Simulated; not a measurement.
# Co4N4Al2, r2SCAN: a self-consistent calculation at fixed positions

Program: an electronic-structure code (development build), plane waves with its own PAW datasets. The cell is a known structure type with other elements put in, at an estimated volume. It was generated, and needn't be a real material.

## Input

Lengths are in Å, energies in eV and positions fractional. Keys for the starting density, mixing and convergence are left out.

```yaml
crystal:
  lattice:
    - [3.2805178, 0.0, 0.0]
    - [-1.6402584, 2.84101391, 0.0]
    - [0.0, 0.0, 11.6448834]
  atoms:
    - { symbol: Co, position: [0.3333, 0.6667, 0.8975] }
    - { symbol: Co, position: [0.6666, 0.3333, 0.3975] }
    - { symbol: Co, position: [0.3333, 0.6667, 0.6025] }
    - { symbol: Co, position: [0.6667, 0.3334, 0.1025] }
    - { symbol: "N", position: [0.3333, 0.6667, 0.0809] }
    - { symbol: "N", position: [0.6666, 0.3333, 0.5809] }
    - { symbol: "N", position: [0.3333, 0.6667, 0.4191] }
    - { symbol: "N", position: [0.6667, 0.3334, 0.9191] }
    - { symbol: Al, position: [0.0, 0.0, 0.25] }
    - { symbol: Al, position: [0.0, 0.0, 0.75] }
kpoints:
  mp_grid: { grid: [6, 6, 2], shift: [0.0, 0.0, 0.5] }
magnetization:
  spin_polarized: false
scf:
  occupations: { method: gaussian, width: 0.1903 }
  lower_state_search: "off"
hamiltonian:
  pseudopotentials: { kind: paw }
  xc: r2scan
basis:
  ecutwfc: 500
```

## Result

- Free energy: -23141.7398 eV per cell, -2314.1740 eV per atom (its zero depends on the PAW datasets)
- Energy extrapolated to zero smearing: -23141.6500 eV per cell
- Valence electrons: 94
- k-points at the start of the run: 21
- Spin: not polarised

Electrons near each atom are the smooth valence density's integral over a sphere (radii in Å: Co 1.39, N 1.02, Al 1.40). The spheres may overlap, only waves up to 11 Å⁻¹ are summed, and the values aren't ionic charges.

| Atom | Electrons |
|---|---|
| Co 1 | 17.48 |
| Co 2 | 17.48 |
| Co 3 | 17.48 |
| Co 4 | 17.48 |
| N 5 | 4.84 |
| N 6 | 4.84 |
| N 7 | 4.84 |
| N 8 | 4.84 |
| Al 9 | 2.06 |
| Al 10 | 2.06 |

Long-wave Fourier components of the smooth valence density, as its integral over the cell times exp(-iG·r), in electrons:

| h k l | d, Å | Re | Im |
|---|---|---|---|
| 0 0 2 | 5.822 | 22.9 | 0.00 |
| 0 0 4 | 2.911 | -46.9 | 0.00 |
| 0 1 0 | 2.841 | -30.2 | 0.00 |
| 1 0 0 | 2.841 | -30.2 | 0.00 |
| 1 -1 0 | 2.841 | -30.2 | -0.01 |
| 0 1 1 | 2.760 | -19.9 | 0.01 |
| 0 1 -1 | 2.760 | 19.9 | 0.00 |
| 1 0 1 | 2.760 | 19.9 | 0.01 |
| 1 0 -1 | 2.760 | -19.9 | 0.00 |
| 1 -1 1 | 2.760 | -19.9 | -0.01 |
| 1 -1 -1 | 2.760 | 19.9 | 0.01 |
| 0 1 2 | 2.553 | -9.59 | 0.01 |
| 0 1 -2 | 2.553 | -9.59 | 0.00 |
| 1 0 2 | 2.553 | -9.59 | -0.01 |

This state isn't known to be the ground state.
